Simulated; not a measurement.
# Ru3TmB2, LDA: a self-consistent calculation at fixed positions

Program: an electronic-structure code (development build), plane waves with its own PAW datasets. The cell is strained, with displaced atoms. It was generated, and needn't be a real material.

## Input

Lengths are in Å, energies in eV and positions fractional. Keys for the starting density, mixing and convergence are left out.

```yaml
crystal:
  lattice:
    - [2.812577, 4.781683, 0.040716]
    - [-2.697557, 4.715276, 0.113825]
    - [-0.040323, 0.049212, 2.994659]
  atoms:
    - { symbol: Ru, position: [0.507686, 0.499831, 0.495475], spin: 2, spin_axis: [1.0, 0.0, 0.0] }
    - { symbol: Ru, position: [0.491725, 0.993378, 0.493422], spin: 2, spin_axis: [-0.5, 0.86602, 0.0] }
    - { symbol: Ru, position: [0.983674, 0.515521, 0.485861], spin: 2, spin_axis: [-0.49999, -0.86603, 0.0] }
    - { symbol: Tm, position: [0.99339, 0.996347, 0.956537], spin: 2, spin_axis: [1.0, 1.0e-05, 0.0] }
    - { symbol: B, position: [0.327717, 0.301173, 0.976424] }
    - { symbol: B, position: [0.642474, 0.680785, 0.018519] }
kpoints:
  mp_grid: { grid: [4, 4, 6], shift: [0.5, 0.0, 0.0] }
magnetization:
  noncollinear: true
  spin_orbit: false
scf:
  occupations: { method: methfessel_paxton, width: 0.0618 }
hamiltonian:
  pseudopotentials: { kind: paw }
  xc: lda
basis:
  ecutwfc: 420
```

## Result

- Free energy: -30258.4807 eV per cell, -5043.0801 eV per atom (its zero depends on the PAW datasets)
- Energy extrapolated to zero smearing: -30258.4805 eV per cell
- Valence electrons: 77
- k-points at the start of the run: 48
- Spin: spinor wavefunctions
- Total spin moment of the cell: about (1.8, -0.1, 0.0) μB

Electrons near each atom are the smooth valence density's integral over a sphere (radii in Å: Ru 1.40, Tm 1.40, B 1.15). The spheres may overlap, only waves up to 11 Å⁻¹ are summed, and the values aren't ionic charges. The spin moments are the program's own, under a smooth weight round each atom that overlaps its neighbours', so an atom can show some of a neighbour's spin and they needn't add up to the total.

| Atom | Electrons | Spin moment (x, y, z), μB |
|---|---|---|
| Ru 1 | 15.50 | 0.12, 0.00, 0.00 |
| Ru 2 | 15.74 | 0.07, 0.00, 0.00 |
| Ru 3 | 15.44 | 0.11, 0.00, 0.00 |
| Tm 4 | 20.97 | 1.43, -0.04, 0.00 |
| B 5 | 3.10 | 0.01, 0.00, 0.00 |
| B 6 | 3.35 | 0.01, 0.00, 0.00 |

Long-wave Fourier components of the smooth valence density, as its integral over the cell times exp(-iG·r), in electrons:

| h k l | d, Å | Re | Im |
|---|---|---|---|
| 1 0 0 | 4.816 | 3.90 | 1.87 |
| 1 1 0 | 4.745 | 3.88 | -1.04 |
| 0 1 0 | 4.713 | 4.78 | 2.14 |
| 0 0 1 | 2.993 | -11.0 | 2.75 |
| 2 1 0 | 2.773 | 8.15 | 3.38 |
| 1 -1 0 | 2.754 | 8.38 | -1.94 |
| 1 2 0 | 2.714 | 8.08 | 0.22 |
| 0 1 1 | 2.573 | 21.4 | 3.64 |
| 1 1 1 | 2.570 | 20.1 | 6.52 |
| 1 0 -1 | 2.550 | 20.5 | -4.02 |
| 1 0 1 | 2.534 | 20.7 | 3.35 |
| 1 1 -1 | 2.494 | 20.7 | -2.67 |
| 0 1 -1 | 2.482 | 20.2 | -5.16 |
| 2 0 0 | 2.408 | 35.2 | 2.57 |

This state isn't known to be the ground state. An open f shell has many self-consistent states, and a run often ends in a higher one.
